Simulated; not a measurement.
# YKS2, r2SCAN: a self-consistent calculation at fixed positions

Program: an electronic-structure code (development build), plane waves with its own PAW datasets. The cell is a known structure type with other elements put in, at an estimated volume. It was generated, and needn't be a real material.

## Input

Lengths are in Å, energies in eV and positions fractional. Keys for the starting density, mixing and convergence are left out.

```yaml
crystal:
  lattice:
    - [3.919783, 0.0, 0.0]
    - [-1.959891, 3.394638, 0.0]
    - [-1.959891, 1.131546, 7.374453]
  atoms:
    - { symbol: "Y", position: [0.5, 0.5, 0.5] }
    - { symbol: K, position: [0.0, 0.0, 0.0] }
    - { symbol: S, position: [0.2309, 0.7691, 0.6927] }
    - { symbol: S, position: [0.7691, 0.2309, 0.3073] }
kpoints:
  mp_grid: { grid: [5, 5, 3], shift: [0.0, 0.0, 0.5] }
magnetization:
  spin_polarized: false
scf:
  occupations: { method: fermi_dirac }
  lower_state_search: "off"
hamiltonian:
  pseudopotentials: { kind: paw }
  xc: r2scan
basis:
  ecutwfc: 500
```

## Result

- Free energy: -7222.4306 eV per cell, -1805.6076 eV per atom (its zero depends on the PAW datasets)
- Energy extrapolated to zero smearing: -7222.4306 eV per cell
- Valence electrons: 32
- k-points at the start of the run: 24
- Spin: not polarised

Electrons near each atom are the smooth valence density's integral over a sphere (radii in Å: Y 1.40, K 1.40, S 1.32). The spheres may overlap, only waves up to 11 Å⁻¹ are summed, and the values aren't ionic charges.

| Atom | Electrons |
|---|---|
| Y 1 | 8.92 |
| K 2 | 7.85 |
| S 3 | 5.49 |
| S 4 | 5.49 |

Long-wave Fourier components of the smooth valence density, as its integral over the cell times exp(-iG·r), in electrons:

| h k l | d, Å | Re | Im |
|---|---|---|---|
| 0 0 1 | 7.375 | -5.27 | 0.00 |
| 0 0 2 | 3.687 | 6.80 | 0.00 |
| 0 1 0 | 3.355 | 0.49 | 0.00 |
| 1 0 0 | 3.355 | 0.49 | 0.00 |
| 1 -1 -1 | 3.355 | 0.49 | 0.00 |
| 0 1 1 | 3.245 | 5.10 | 0.00 |
| 1 -1 0 | 3.245 | 5.10 | 0.00 |
| 1 0 -1 | 3.245 | 5.10 | 0.00 |
| 0 1 -1 | 2.893 | 14.4 | 0.00 |
| 1 0 1 | 2.893 | 14.4 | 0.00 |
| 1 -1 -2 | 2.893 | 14.4 | 0.00 |
| 0 1 2 | 2.693 | 2.41 | 0.00 |
| 1 -1 1 | 2.693 | 2.41 | 0.00 |
| 1 0 -2 | 2.693 | 2.41 | 0.00 |

This state isn't known to be the ground state.
